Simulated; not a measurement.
# Si2Cr2Tm, a composed functional: a self-consistent calculation at fixed positions

Program: an electronic-structure code (development build), plane waves with its own PAW datasets. The cell is a known structure type with other elements put in, then strained and with its atoms displaced. It was generated, and needn't be a real material.

## Input

Lengths are in Å, energies in eV and positions fractional. Keys for the starting density, mixing and convergence are left out.

```yaml
crystal:
  lattice:
    - [-0.032041, 3.89583, -0.022194]
    - [3.962452, -0.032041, 0.004823]
    - [1.958729, 1.961691, -5.193968]
  atoms:
    - { symbol: Si, position: [0.379829, 0.377633, 0.23063] }
    - { symbol: Si, position: [0.599585, 0.593942, 0.79061] }
    - { symbol: Cr, position: [0.739152, 0.232296, 0.504612] }
    - { symbol: Cr, position: [0.255037, 0.747665, 0.505001] }
    - { symbol: Tm, position: [0.974542, 0.035972, 0.999563] }
kpoints:
  mp_grid: { grid: [5, 5, 4], shift: [0.5, 0.0, 0.0] }
magnetization:
  spin_polarized: false
scf:
  occupations: { method: fermi_dirac }
  lower_state_search: "off"
hamiltonian:
  pseudopotentials: { kind: paw }
  xc: { exchange: { slater: 0.84, rpbe: 0.16 }, correlation: lda }
basis:
  ecutwfc: 420
```

## Result

- Free energy: -20639.5940 eV per cell, -4127.9188 eV per atom (its zero depends on the PAW datasets)
- Energy extrapolated to zero smearing: -20639.3472 eV per cell
- Valence electrons: 59
- k-points at the start of the run: 51
- Spin: not polarised

Electrons near each atom are the smooth valence density's integral over a sphere (radii in Å: Si 1.40, Cr 1.40, Tm 1.40). The spheres may overlap, only waves up to 11 Å⁻¹ are summed, and the values aren't ionic charges.

| Atom | Electrons |
|---|---|
| Si 1 | 3.84 |
| Si 2 | 3.81 |
| Cr 3 | 13.57 |
| Cr 4 | 13.57 |
| Tm 5 | 20.98 |

Long-wave Fourier components of the smooth valence density, as the integral over the cell of the density times exp(-iG·r), in electrons:

| h k l | d, Å | Re | Im |
|---|---|---|---|
| 0 0 1 | 5.185 | -3.40 | 0.72 |
| 0 1 0 | 3.704 | 15.4 | -4.16 |
| 0 1 1 | 3.698 | 13.4 | -4.02 |
| 1 0 1 | 3.660 | 15.7 | 2.84 |
| 1 0 0 | 3.633 | 13.5 | 2.60 |
| 1 -1 0 | 2.801 | -2.05 | 6.46 |
| 1 1 1 | 2.755 | -0.92 | -1.69 |
| 0 1 -1 | 2.608 | 13.9 | -3.25 |
| 0 1 2 | 2.602 | 15.6 | -3.19 |
| 1 0 2 | 2.600 | 14.0 | 2.37 |
| 0 0 2 | 2.592 | 29.8 | -0.75 |
| 1 0 -1 | 2.571 | 15.5 | 2.37 |
| 1 -1 1 | 2.474 | 29.2 | 4.01 |
| 1 -1 -1 | 2.454 | 29.0 | 4.92 |

This state isn't known to be the ground state. Spin polarisation was switched off, and a magnetic state may lie much lower.
